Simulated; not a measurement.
# Al8Lu3Ge8, r2SCAN: a self-consistent calculation at fixed positions

Program: an electronic-structure code (development build), plane waves with its own PAW datasets. The cell is a crystal's, with a point defect. It was generated, and needn't be a real material.

## Input

Lengths are in Å, energies in eV and positions fractional. Keys for the starting density, mixing and convergence are left out.

```yaml
crystal:
  lattice:
    - [6.405489, 3.599419, 0.12647]
    - [-4.254158, 7.170835, -0.269815]
    - [0.207814, -0.127727, 6.586294]
  atoms:
    - { symbol: Al, position: [0.156641, 0.268236, 0.680041] }
    - { symbol: Al, position: [0.213252, 0.755021, 0.586967] }
    - { symbol: Al, position: [0.64023, 0.967647, 0.623486] }
    - { symbol: Al, position: [0.671673, 0.507981, 0.624835] }
    - { symbol: Al, position: [0.301931, 0.526244, 0.323877] }
    - { symbol: Al, position: [0.370811, 0.006006, 0.346551] }
    - { symbol: Al, position: [0.850256, 0.266764, 0.381435] }
    - { symbol: Al, position: [0.822467, 0.771195, 0.347173] }
    - { symbol: Lu, position: [0.025124, 0.007135, 0.985268] }
    - { symbol: Lu, position: [0.495561, 0.29018, 0.965805] }
    - { symbol: Lu, position: [0.459543, 0.709112, 0.990132] }
    - { symbol: Ge, position: [0.178672, 0.257378, 0.182103] }
    - { symbol: Ge, position: [0.130808, 0.794539, 0.281856] }
    - { symbol: Ge, position: [0.679655, 0.959429, 0.220791] }
    - { symbol: Ge, position: [0.680839, 0.507801, 0.273454] }
    - { symbol: Ge, position: [0.335166, 0.504155, 0.717137] }
    - { symbol: Ge, position: [0.299278, 0.018034, 0.754627] }
    - { symbol: Ge, position: [0.843776, 0.282655, 0.743096] }
    - { symbol: Ge, position: [0.823564, 0.751169, 0.760387] }
kpoints:
  mp_grid: { grid: [3, 2, 3], shift: [0.5, 0.0, 0.5] }
magnetization:
  spin_polarized: false
scf:
  occupations: { method: fermi_dirac }
  lower_state_search: "off"
hamiltonian:
  pseudopotentials: { kind: paw }
  xc: r2scan
basis:
  ecutwfc: 500
```

## Result

- Free energy: -82977.5282 eV per cell, -4367.2383 eV per atom (its zero depends on the PAW datasets)
- Energy extrapolated to zero smearing: -82977.4547 eV per cell
- Valence electrons: 211
- k-points at the start of the run: 10
- Spin: not polarised

Electrons near each atom are the smooth valence density's integral over a sphere (radii in Å: Al 1.40, Lu 1.40, Ge 1.40). The spheres may overlap, only waves up to 11 Å⁻¹ are summed, and the values aren't ionic charges.

| Atom | Electrons |
|---|---|
| Al 1 | 2.22 |
| Al 2 | 2.38 |
| Al 3 | 2.02 |
| Al 4 | 2.39 |
| Al 5 | 2.12 |
| Al 6 | 2.09 |
| Al 7 | 2.02 |
| Al 8 | 2.54 |
| Lu 9 | 22.98 |
| Lu 10 | 22.83 |
| Lu 11 | 22.89 |
| Ge 12 | 13.13 |
| Ge 13 | 13.49 |
| Ge 14 | 13.34 |
| Ge 15 | 13.24 |
| Ge 16 | 13.41 |
| Ge 17 | 13.37 |
| Ge 18 | 13.24 |
| Ge 19 | 13.09 |

Long-wave Fourier components of the smooth valence density, as its integral over the cell times exp(-iG·r), in electrons:

| h k l | d, Å | Re | Im |
|---|---|---|---|
| 0 1 0 | 8.322 | 11.4 | 2.49 |
| 1 0 0 | 7.342 | -17.3 | -9.10 |
| 0 0 1 | 6.573 | 57.9 | 8.96 |
| 1 -1 0 | 5.566 | 38.1 | -5.78 |
| 1 1 0 | 5.447 | 31.2 | -8.25 |
| 0 1 -1 | 5.327 | 7.58 | -2.93 |
| 0 1 1 | 5.004 | 25.0 | -11.2 |
| 1 0 1 | 4.981 | -13.9 | -14.3 |
| 1 0 -1 | 4.817 | -22.6 | -5.70 |
| 1 -1 1 | 4.399 | 32.6 | 3.46 |
| 1 1 -1 | 4.230 | 21.6 | -8.02 |
| 0 2 0 | 4.161 | -14.1 | 12.0 |
| 1 1 1 | 4.160 | 24.0 | 1.58 |
| 1 -1 -1 | 4.111 | 28.7 | 3.53 |

This state isn't known to be the ground state.
